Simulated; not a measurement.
# N4H8MnCl2, a composed functional: a self-consistent calculation at fixed positions

Program: an electronic-structure code (development build), plane waves with its own PAW datasets. The cell is a crystal's, with a point defect. It was generated, and needn't be a real material.

## Input

Lengths are in Å, energies in eV and positions fractional. Keys for the starting density, mixing and convergence are left out.

```yaml
crystal:
  lattice:
    - [4.573825, 4.035461, 0.000357]
    - [4.572172, -4.033587, -8.1e-05]
    - [1.154657, 1.0e-05, -4.166258]
  atoms:
    - { symbol: "N", position: [0.246837, 0.845063, 0.596838] }
    - { symbol: H, position: [0.143908, 0.735488, 0.403554] }
    - { symbol: "N", position: [0.744394, 0.14539, 0.391356] }
    - { symbol: "N", position: [0.853872, 0.24199, 0.608568] }
    - { symbol: "N", position: [0.31798, 0.994313, 0.457798] }
    - { symbol: H, position: [0.014792, 0.669386, 0.539675] }
    - { symbol: H, position: [0.661501, 0.998411, 0.516342] }
    - { symbol: H, position: [0.996729, 0.347195, 0.492149] }
    - { symbol: Mn, position: [0.991641, 0.990656, 0.018281], spin: 4.5 }
    - { symbol: Cl, position: [0.290377, 0.273509, 0.991686] }
    - { symbol: Cl, position: [0.712258, 0.713135, 0.00062] }
    - { symbol: H, position: [0.374886, 0.735717, 0.686949] }
    - { symbol: H, position: [0.264253, 0.637058, 0.280454] }
    - { symbol: H, position: [0.642727, 0.261134, 0.286643] }
    - { symbol: H, position: [0.724844, 0.358121, 0.694656] }
kpoints:
  mp_grid: { grid: [3, 3, 4], shift: [0.0, 0.0, 0.0] }
magnetization:
  spin_polarized: true
scf:
  occupations: { method: fermi_dirac }
hamiltonian:
  pseudopotentials: { kind: paw }
  xc:
    exchange: { pbe: { weight: 1.0, kappa: 1.191, mu: 0.1262 } }
    correlation: { pbe: 1.0 }
basis:
  ecutwfc: 420
```

## Result

- Free energy: -7617.8750 eV per cell, -507.8583 eV per atom (its zero depends on the PAW datasets)
- Energy extrapolated to zero smearing: -7617.8646 eV per cell
- Valence electrons: 57
- k-points at the start of the run: 19
- Spin: collinear
- Total spin moment of the cell: about 5.0 μB

Electrons near each atom are the smooth valence density's integral over a sphere (radii in Å: N 1.02, H 0.66, Mn 1.40, Cl 1.28). The spheres may overlap, only waves up to 11 Å⁻¹ are summed, and the values aren't ionic charges. The spin moments are the program's own, from other spheres that don't overlap.

| Atom | Electrons | Spin moment, μB |
|---|---|---|
| N 1 | 6.11 | 0.01 |
| H 2 | 0.76 | 0.01 |
| N 3 | 5.39 | 0.01 |
| N 4 | 5.27 | 0.01 |
| N 5 | 5.76 | 0.13 |
| H 6 | 0.60 | -0.07 |
| H 7 | 0.84 | 0.00 |
| H 8 | 0.77 | 0.00 |
| Mn 9 | 13.85 | 4.08 |
| Cl 10 | 6.17 | 0.04 |
| Cl 11 | 6.16 | 0.00 |
| H 12 | 0.86 | 0.04 |
| H 13 | 0.60 | -0.06 |
| H 14 | 1.02 | 0.00 |
| H 15 | 0.89 | 0.00 |

Long-wave Fourier components of the smooth valence density, as its integral over the cell times exp(-iG·r), in electrons:

| h k l | d, Å | Re | Im |
|---|---|---|---|
| 1 0 0 | 5.953 | 11.7 | 0.24 |
| 0 1 0 | 5.950 | 19.6 | -2.64 |
| 1 1 0 | 4.407 | 13.0 | -3.16 |
| 0 0 1 | 4.166 | 4.98 | -0.31 |
| 1 -1 0 | 4.035 | 6.51 | -1.12 |
| 1 0 1 | 3.745 | 9.25 | 2.20 |
| 0 1 1 | 3.745 | 1.85 | 0.19 |
| 1 1 1 | 3.535 | 2.08 | 5.01 |
| 1 0 -1 | 3.156 | 6.39 | 1.03 |
| 0 1 -1 | 3.156 | 3.60 | 4.47 |
| 2 0 0 | 2.976 | -6.03 | 5.40 |
| 0 2 0 | 2.975 | -0.30 | -0.13 |
| 1 -1 -1 | 2.898 | 25.6 | 2.39 |
| 1 -1 1 | 2.898 | 26.1 | -0.85 |

This state isn't known to be the ground state.
